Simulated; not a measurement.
# BiSi2Sn2, PBE with spin-orbit coupling: a self-consistent calculation at fixed positions

Program: an electronic-structure code (development build), plane waves with its own PAW datasets. The cell is a known structure type with other elements put in, then strained and with its atoms displaced. It was generated, and needn't be a real material.

## Input

Lengths are in Å, energies in eV and positions fractional. Keys for the starting density, mixing and convergence are left out.

```yaml
crystal:
  lattice:
    - [0.052869, 4.569653, 0.016154]
    - [4.666914, 0.052869, -0.049103]
    - [2.418216, 2.292073, -5.51646]
  atoms:
    - { symbol: Bi, position: [0.992073, 0.018876, 0.987864] }
    - { symbol: Si, position: [0.318874, 0.373086, 0.230643] }
    - { symbol: Si, position: [0.631525, 0.584721, 0.721671] }
    - { symbol: Sn, position: [0.704743, 0.284961, 0.512857] }
    - { symbol: Sn, position: [0.234799, 0.754189, 0.427355] }
kpoints:
  mp_grid: { grid: [4, 4, 4], shift: [0.5, 0.0, 0.0] }
magnetization:
  noncollinear: true
  spin_orbit: true
scf:
  occupations: { method: fermi_dirac }
hamiltonian:
  pseudopotentials: { kind: paw_fr }
  xc: pbe
basis:
  ecutwfc: 420
```

## Result

- Free energy: -25759.1672 eV per cell, -5151.8334 eV per atom (its zero depends on the PAW datasets)
- Energy extrapolated to zero smearing: -25759.1222 eV per cell
- Valence electrons: 51
- k-points at the start of the run: 32
- Spin: spinor wavefunctions, with every site's spin moment under 0.01 μB

Electrons near each atom are the smooth valence density's integral over a sphere (radii in Å: Bi 1.40, Si 1.40, Sn 1.40). The spheres may overlap, only waves up to 11 Å⁻¹ are summed, and the values aren't ionic charges.

| Atom | Electrons |
|---|---|
| Bi 1 | 12.80 |
| Si 2 | 3.26 |
| Si 3 | 3.40 |
| Sn 4 | 12.50 |
| Sn 5 | 12.41 |

Long-wave Fourier components of the smooth valence density, as its integral over the cell times exp(-iG·r), in electrons:

| h k l | d, Å | Re | Im |
|---|---|---|---|
| 0 0 1 | 5.499 | -10.0 | -3.26 |
| 0 1 1 | 4.328 | 15.7 | -0.69 |
| 0 1 0 | 4.262 | 5.24 | -1.45 |
| 1 0 0 | 4.230 | 6.34 | -0.18 |
| 1 0 1 | 4.208 | 3.89 | -1.03 |
| 1 1 1 | 3.302 | -5.24 | -3.04 |
| 1 -1 0 | 3.227 | -5.33 | -3.76 |
| 0 1 2 | 2.913 | 0.00 | -1.38 |
| 1 0 -1 | 2.870 | 14.7 | -0.17 |
| 0 1 -1 | 2.853 | 6.00 | -0.63 |
| 1 0 2 | 2.849 | 13.9 | 5.57 |
| 1 1 2 | 2.843 | 19.4 | 6.30 |
| 1 1 0 | 2.819 | 22.5 | 0.46 |
| 1 -1 -1 | 2.808 | 20.3 | 2.48 |

This state isn't known to be the ground state.
